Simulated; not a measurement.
# LuB2Os3, a composed functional: a self-consistent calculation at fixed positions

Program: an electronic-structure code (development build), plane waves with its own PAW datasets. The cell is a known structure type with other elements put in, at an estimated volume. It was generated, and needn't be a real material.

## Input

Lengths are in Å, energies in eV and positions fractional. Keys for the starting density, mixing and convergence are left out.

```yaml
crystal:
  lattice:
    - [5.62111455, 0.0, 0.0]
    - [-2.81055728, 4.86803025, 0.0]
    - [0.0, 0.0, 3.02886801]
  atoms:
    - { symbol: Lu, position: [0.0, 0.0, 0.0] }
    - { symbol: B, position: [0.3333, 0.6667, 0.0] }
    - { symbol: B, position: [0.6666, 0.3333, 0.0] }
    - { symbol: Os, position: [0.5, 0.0, 0.5] }
    - { symbol: Os, position: [0.5, 0.5, 0.5] }
    - { symbol: Os, position: [0.0, 0.5, 0.5] }
kpoints:
  mp_grid: { grid: [2, 2, 4], shift: [0, 0, 0] }
magnetization:
  spin_polarized: false
scf:
  occupations: { method: cold, width: 0.1755 }
hamiltonian:
  pseudopotentials: { kind: paw }
  xc: { preset: r2scan0, exx: 0.065 }
basis:
  ecutwfc: 500
```

## Result

The hybrid ran on the mesh above. Its free energy and density were then corrected to a 4×4×6 mesh, by adding the change that an r2SCAN run showed between the two meshes.

- Free energy: -49247.3373 eV per cell, -8207.8896 eV per atom (its zero depends on the PAW datasets)
- Valence electrons: 79
- k-points at the start of the run: 9
- Spin: not polarised

Electrons near each atom are the smooth valence density's integral over a sphere (radii in Å: Lu 1.40, B 1.15, Os 1.40). The spheres may overlap, only waves up to 11 Å⁻¹ are summed, and the values aren't ionic charges.

| Atom | Electrons |
|---|---|
| Lu 1 | 22.86 |
| B 2 | 3.22 |
| B 3 | 3.22 |
| Os 4 | 15.12 |
| Os 5 | 15.12 |
| Os 6 | 15.12 |

Long-wave Fourier components of the smooth valence density, as its integral over the cell times exp(-iG·r), in electrons:

| h k l | d, Å | Re | Im |
|---|---|---|---|
| 0 1 0 | 4.868 | 6.20 | 0.00 |
| 1 0 0 | 4.868 | 6.20 | 0.00 |
| 1 -1 0 | 4.868 | 6.20 | 0.00 |
| 0 0 1 | 3.029 | -7.49 | 0.00 |
| 1 1 0 | 2.811 | 10.3 | 0.00 |
| 1 -2 0 | 2.811 | 10.3 | 0.00 |
| 2 -1 0 | 2.811 | 10.3 | 0.00 |
| 0 1 1 | 2.572 | 22.1 | 0.00 |
| 0 1 -1 | 2.572 | 22.1 | 0.00 |
| 1 0 1 | 2.572 | 22.1 | 0.00 |
| 1 0 -1 | 2.572 | 22.1 | 0.00 |
| 1 -1 1 | 2.572 | 22.1 | 0.00 |
| 1 -1 -1 | 2.572 | 22.1 | 0.00 |
| 0 2 0 | 2.434 | 35.0 | 0.00 |

This state isn't known to be the ground state.
